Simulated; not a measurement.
# K2As2Sn2, a composed functional: a self-consistent calculation at fixed positions

Program: an electronic-structure code (development build), plane waves with its own PAW datasets. The cell matches entry 1540290 of the Crystallography Open Database, at 0.971 times its volume per atom.

## Input

Lengths are in Å, energies in eV and positions fractional. Keys for the starting density, mixing and convergence are left out.

```yaml
crystal:
  lattice:
    - [4.062467, 0.0, 0.0]
    - [-2.031234, 3.518204, 0.0]
    - [0.0, 0.0, 12.717487]
  atoms:
    - { symbol: K, position: [0.3333, 0.6667, 0.0] }
    - { symbol: K, position: [0.6666, 0.3333, 0.5] }
    - { symbol: As, position: [0.3333, 0.6667, 0.6709] }
    - { symbol: As, position: [0.6666, 0.3333, 0.1709] }
    - { symbol: Sn, position: [0.0, 0.0, 0.2742] }
    - { symbol: Sn, position: [0.0, 0.0, 0.7742] }
kpoints:
  mp_grid: { grid: [3, 3, 1], shift: [0, 0, 0] }
magnetization:
  spin_polarized: false
scf:
  occupations: { method: fermi_dirac }
hamiltonian:
  pseudopotentials: { kind: paw }
  xc: { preset: r2scan0, exx: 0.054 }
basis:
  ecutwfc: 500
```

## Result

The hybrid ran on the mesh above. Its free energy and density were then corrected to a 5×5×2 mesh, by adding the change that an r2SCAN run showed between the two meshes.

- Free energy: -24893.8173 eV per cell, -4148.9695 eV per atom (its zero depends on the PAW datasets)
- Valence electrons: 76
- k-points at the start of the run: 4
- Spin: not polarised

Electrons near each atom are the smooth valence density's integral over a sphere (radii in Å: K 1.40, As 1.40, Sn 1.40). The spheres may overlap, only waves up to 11 Å⁻¹ are summed, and the values aren't ionic charges.

| Atom | Electrons |
|---|---|
| K 1 | 7.86 |
| K 2 | 7.86 |
| As 3 | 14.15 |
| As 4 | 14.15 |
| Sn 5 | 12.24 |
| Sn 6 | 12.24 |

Long-wave Fourier components of the smooth valence density, as its integral over the cell times exp(-iG·r), in electrons:

| h k l | d, Å | Re | Im |
|---|---|---|---|
| 0 0 2 | 6.359 | -22.8 | -15.5 |
| 0 1 0 | 3.518 | 1.69 | 0.00 |
| 1 0 0 | 3.518 | 1.68 | -0.01 |
| 1 -1 0 | 3.518 | 1.68 | -0.01 |
| 0 1 1 | 3.391 | -16.7 | 0.61 |
| 0 1 -1 | 3.391 | 16.7 | 0.61 |
| 1 0 1 | 3.391 | 16.7 | -0.61 |
| 1 0 -1 | 3.391 | -16.7 | -0.62 |
| 1 -1 1 | 3.391 | -16.7 | 0.61 |
| 1 -1 -1 | 3.391 | 16.7 | 0.62 |
| 0 0 4 | 3.179 | 15.7 | 9.19 |
| 0 1 2 | 3.078 | -15.5 | 13.8 |
| 0 1 -2 | 3.078 | -15.5 | -13.8 |
| 1 0 2 | 3.078 | -15.5 | 13.8 |

This state isn't known to be the ground state.
